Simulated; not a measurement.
# Se4Ga2Cd, PBE: a self-consistent calculation at fixed positions

Program: an electronic-structure code (development build), plane waves with its own PAW datasets. The cell is a slab in vacuum. It was generated, and needn't be a real material.

## Input

Lengths are in Å, energies in eV and positions fractional. Keys for the starting density, mixing and convergence are left out.

```yaml
crystal:
  lattice:
    - [6.615018, 0.0, 0.0]
    - [2.422232, 5.137223, 0.0]
    - [0.0, 0.0, 12.815975]
  atoms:
    - { symbol: Se, position: [0.043106, 0.212247, 0.233931] }
    - { symbol: Se, position: [0.423421, 0.562506, 0.150227] }
    - { symbol: Se, position: [0.780847, 0.858434, 0.051974] }
    - { symbol: Se, position: [0.660887, 0.876078, 0.32114] }
    - { symbol: Ga, position: [0.68341, 0.673958, 0.191685] }
    - { symbol: Ga, position: [0.346158, 0.315265, 0.30475] }
    - { symbol: Cd, position: [0.110622, 0.930905, 0.102357] }
kpoints:
  mp_grid: { grid: [3, 4, 1], shift: [0.0, 0.5, 0.0] }
magnetization:
  spin_polarized: false
scf:
  occupations: { method: fermi_dirac }
  lower_state_search: "off"
hamiltonian:
  pseudopotentials: { kind: paw }
  xc: pbe
basis:
  ecutwfc: 420
```

## Result

- Free energy: -37695.0748 eV per cell, -5385.0107 eV per atom (its zero depends on the PAW datasets)
- Energy extrapolated to zero smearing: -37695.0123 eV per cell
- Valence electrons: 110
- k-points at the start of the run: 6
- Spin: not polarised

Electrons near each atom are the smooth valence density's integral over a sphere (radii in Å: Se 1.40, Ga 1.40, Cd 1.40). The spheres may overlap, only waves up to 11 Å⁻¹ are summed, and the values aren't ionic charges.

| Atom | Electrons |
|---|---|
| Se 1 | 15.19 |
| Se 2 | 15.36 |
| Se 3 | 15.06 |
| Se 4 | 15.37 |
| Ga 5 | 12.98 |
| Ga 6 | 11.79 |
| Cd 7 | 19.13 |

Long-wave Fourier components of the smooth valence density, as its integral over the cell times exp(-iG·r), in electrons:

| h k l | d, Å | Re | Im |
|---|---|---|---|
| 0 0 1 | 12.816 | 34.6 | -82.6 |
| 0 0 2 | 6.408 | -29.0 | -31.9 |
| 1 0 0 | 5.983 | -1.35 | 5.73 |
| 1 0 1 | 5.421 | 11.4 | 6.47 |
| 1 0 -1 | 5.421 | 10.5 | -3.06 |
| 0 1 0 | 5.137 | 15.1 | 19.3 |
| 1 1 0 | 5.125 | -5.48 | -2.39 |
| 0 1 1 | 4.768 | 15.5 | 15.0 |
| 0 1 -1 | 4.768 | 1.56 | 24.9 |
| 1 1 1 | 4.758 | 9.39 | 4.76 |
| 1 1 -1 | 4.758 | 25.8 | -7.84 |
| 1 0 2 | 4.373 | 3.58 | -6.01 |
| 1 0 -2 | 4.373 | 14.3 | 16.7 |
| 0 0 3 | 4.272 | -2.39 | -4.25 |

This state isn't known to be the ground state.
